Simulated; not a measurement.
# H6Cs2Be2, PBE: a self-consistent calculation at fixed positions

Program: an electronic-structure code (development build), plane waves with its own PAW datasets. The cell is strained, with displaced atoms. It was generated, and needn't be a real material.

## Input

Lengths are in Å, energies in eV and positions fractional. Keys for the starting density, mixing and convergence are left out.

```yaml
crystal:
  lattice:
    - [5.176654, 0.067266, 0.012429]
    - [0.078339, 6.074212, -0.036804]
    - [-2.440035, -0.078211, 7.511864]
  atoms:
    - { symbol: H, position: [0.913075, 0.247696, 0.648247] }
    - { symbol: H, position: [0.072758, 0.742127, 0.349067] }
    - { symbol: Cs, position: [0.164678, 0.719637, 0.76112] }
    - { symbol: Cs, position: [0.799638, 0.233044, 0.214003] }
    - { symbol: H, position: [0.695014, 0.443202, 0.834817] }
    - { symbol: H, position: [0.317058, 0.968763, 0.195956] }
    - { symbol: H, position: [0.299419, 0.555877, 0.179256] }
    - { symbol: H, position: [0.691138, 0.032508, 0.813085] }
    - { symbol: Be, position: [0.75479, 0.233478, 0.758439] }
    - { symbol: Be, position: [0.241489, 0.745328, 0.230722] }
kpoints:
  mp_grid: { grid: [4, 3, 3], shift: [0.5, 0.5, 0.0] }
magnetization:
  spin_polarized: false
scf:
  occupations: { method: fermi_dirac }
  lower_state_search: "off"
hamiltonian:
  pseudopotentials: { kind: paw }
  xc: pbe
basis:
  ecutwfc: 420
```

## Result

- Free energy: -11623.1919 eV per cell, -1162.3192 eV per atom (its zero depends on the PAW datasets)
- Energy extrapolated to zero smearing: -11623.1919 eV per cell
- Valence electrons: 28
- k-points at the start of the run: 18
- Spin: not polarised

Electrons near each atom are the smooth valence density's integral over a sphere (radii in Å: H 0.66, Cs 1.40, Be 1.31). The spheres may overlap, only waves up to 11 Å⁻¹ are summed, and the values aren't ionic charges.

| Atom | Electrons |
|---|---|
| H 1 | 0.71 |
| H 2 | 0.68 |
| Cs 3 | 6.68 |
| Cs 4 | 6.68 |
| H 5 | 0.68 |
| H 6 | 0.67 |
| H 7 | 0.75 |
| H 8 | 0.70 |
| Be 9 | 2.24 |
| Be 10 | 2.26 |

Long-wave Fourier components of the smooth valence density, as its integral over the cell times exp(-iG·r), in electrons:

| h k l | d, Å | Re | Im |
|---|---|---|---|
| 0 0 1 | 7.517 | 2.93 | 0.08 |
| 0 1 0 | 6.072 | -0.38 | -0.08 |
| 1 0 0 | 4.926 | 5.17 | 0.63 |
| 1 0 -1 | 4.859 | -4.67 | -0.29 |
| 0 1 -1 | 4.752 | 5.81 | 0.58 |
| 0 1 1 | 4.696 | -5.99 | -2.20 |
| 1 1 0 | 3.865 | 11.3 | 2.30 |
| 1 1 -1 | 3.848 | 4.21 | 0.76 |
| 1 -1 0 | 3.787 | -11.9 | 0.43 |
| 0 0 2 | 3.759 | -13.0 | -1.24 |
| 1 -1 -1 | 3.742 | -3.12 | 0.43 |
| 1 0 1 | 3.641 | 0.75 | 1.50 |
| 1 0 -2 | 3.560 | -3.11 | 0.40 |
| 0 1 -2 | 3.214 | 2.54 | -0.07 |

This state isn't known to be the ground state.
